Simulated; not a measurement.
# Rh2F6, PBE: a self-consistent calculation at fixed positions

Program: an electronic-structure code (development build), plane waves with its own PAW datasets. The cell is disordered. It was generated, and needn't be a real material.

## Input

Lengths are in Å, energies in eV and positions fractional. Keys for the starting density, mixing and convergence are left out.

```yaml
crystal:
  lattice:
    - [4.851295, 0.311793, 0.009967]
    - [0.319823, 4.098307, -0.36557]
    - [-0.480259, -0.620323, 5.555949]
  atoms:
    - { symbol: Rh, position: [0.38053, 0.459933, 0.569782] }
    - { symbol: Rh, position: [0.542733, 0.822743, 0.133328] }
    - { symbol: F, position: [0.062944, 0.773265, 0.271151] }
    - { symbol: F, position: [0.991973, 0.742859, 0.897507] }
    - { symbol: F, position: [0.205851, 0.056108, 0.805281] }
    - { symbol: F, position: [0.822185, 0.332237, 0.850476] }
    - { symbol: F, position: [0.924663, 0.144554, 0.519987] }
    - { symbol: F, position: [0.066305, 0.23384, 0.127579] }
kpoints:
  mp_grid: { grid: [4, 5, 4], shift: [0.0, 0.0, 0.5] }
magnetization:
  spin_polarized: false
scf:
  occupations: { method: fermi_dirac }
  lower_state_search: "off"
hamiltonian:
  pseudopotentials: { kind: paw }
  xc: pbe
basis:
  ecutwfc: 420
```

## Result

- Free energy: -17633.6089 eV per cell, -2204.2011 eV per atom (its zero depends on the PAW datasets)
- Energy extrapolated to zero smearing: -17633.2822 eV per cell
- Valence electrons: 76
- k-points at the start of the run: 40
- Spin: not polarised

Electrons near each atom are the smooth valence density's integral over a sphere (radii in Å: Rh 1.40, F 0.96). The spheres may overlap, only waves up to 11 Å⁻¹ are summed, and the values aren't ionic charges.

| Atom | Electrons |
|---|---|
| Rh 1 | 15.37 |
| Rh 2 | 15.39 |
| F 3 | 6.48 |
| F 4 | 6.48 |
| F 5 | 6.50 |
| F 6 | 6.47 |
| F 7 | 6.47 |
| F 8 | 6.48 |

Long-wave Fourier components of the smooth valence density, as the integral over the cell of the density times exp(-iG·r), in electrons:

| h k l | d, Å | Re | Im |
|---|---|---|---|
| 0 0 1 | 5.482 | 5.01 | 0.34 |
| 1 0 0 | 4.803 | 4.77 | -7.94 |
| 0 1 0 | 4.008 | 0.92 | 2.12 |
| 1 0 -1 | 3.732 | 2.28 | 3.62 |
| 0 1 -1 | 3.584 | -3.04 | 17.6 |
| 1 0 1 | 3.504 | 7.02 | 10.1 |
| 1 1 0 | 3.287 | 7.01 | -6.39 |
| 1 1 -1 | 3.111 | -12.0 | -24.5 |
| 0 1 1 | 2.972 | 21.5 | 3.33 |
| 1 -1 0 | 2.903 | 7.29 | 9.87 |
| 0 0 2 | 2.741 | 0.99 | -9.29 |
| 1 -1 1 | 2.681 | 0.12 | -1.31 |
| 1 1 1 | 2.596 | -16.0 | -6.18 |
| 0 1 -2 | 2.500 | -6.38 | -8.58 |

This state isn't known to be the ground state.
